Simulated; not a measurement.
# Te3LaPd2, a composed functional: a self-consistent calculation at fixed positions

Program: an electronic-structure code (development build), plane waves with its own PAW datasets. The cell is a known structure type with other elements put in, then strained and with its atoms displaced. It was generated, and needn't be a real material.

## Input

Lengths are in Å, energies in eV and positions fractional. Keys for the starting density, mixing and convergence are left out.

```yaml
crystal:
  lattice:
    - [5.919176, 0.003511, 0.013452]
    - [-2.956548, 5.148222, -0.007722]
    - [0.010565, -0.000904, 4.686137]
  atoms:
    - { symbol: Te, position: [0.501026, 0.996729, 0.478475] }
    - { symbol: Te, position: [0.487656, 0.522544, 0.517545] }
    - { symbol: Te, position: [0.977748, 0.518102, 0.523398] }
    - { symbol: La, position: [0.027643, 0.022272, 0.066477] }
    - { symbol: Pd, position: [0.366667, 0.748542, 0.09069] }
    - { symbol: Pd, position: [0.632771, 0.294024, 0.998752] }
kpoints:
  mp_grid: { grid: [2, 2, 3], shift: [0, 0, 0] }
magnetization:
  spin_polarized: false
scf:
  occupations: { method: fermi_dirac }
hamiltonian:
  pseudopotentials: { kind: paw }
  xc:
    exchange: pbe
    correlation: pbe
    exx: [{ coeff: 0.367, omega: 0.853 }, { coeff: 0.117 }]
basis:
  ecutwfc: 420
```

## Result

The hybrid ran on the mesh above. Its free energy and density were then corrected to a 4×4×4 mesh, by adding the change that a PBE run showed between the two meshes.

- Free energy: -41166.2079 eV per cell, -6861.0346 eV per atom (its zero depends on the PAW datasets)
- Valence electrons: 95
- k-points at the start of the run: 8
- Spin: not polarised

Electrons near each atom are the smooth valence density's integral over a sphere (radii in Å: Te 1.40, La 1.40, Pd 1.40). The spheres may overlap, only waves up to 11 Å⁻¹ are summed, and the values aren't ionic charges.

| Atom | Electrons |
|---|---|
| Te 1 | 14.51 |
| Te 2 | 14.18 |
| Te 3 | 14.16 |
| La 4 | 8.06 |
| Pd 5 | 17.69 |
| Pd 6 | 17.36 |

Long-wave Fourier components of the smooth valence density, as its integral over the cell times exp(-iG·r), in electrons:

| h k l | d, Å | Re | Im |
|---|---|---|---|
| 0 1 0 | 5.150 | -9.85 | 3.10 |
| 1 0 0 | 5.135 | -26.6 | -0.42 |
| 1 -1 0 | 5.129 | -25.1 | -3.06 |
| 0 0 1 | 4.686 | -3.41 | -9.25 |
| 1 0 1 | 3.468 | -6.92 | 4.48 |
| 1 -1 1 | 3.467 | 4.68 | 0.39 |
| 0 1 -1 | 3.467 | 4.48 | 0.96 |
| 0 1 1 | 3.465 | 17.5 | -11.1 |
| 1 0 -1 | 3.455 | 4.54 | -4.39 |
| 1 -1 -1 | 3.453 | -5.17 | -7.92 |
| 1 1 0 | 2.971 | 13.3 | -4.67 |
| 1 -2 0 | 2.968 | 13.5 | 6.16 |
| 2 -1 0 | 2.960 | 18.2 | -4.24 |
| 0 2 0 | 2.575 | 7.62 | 0.65 |

This state isn't known to be the ground state.
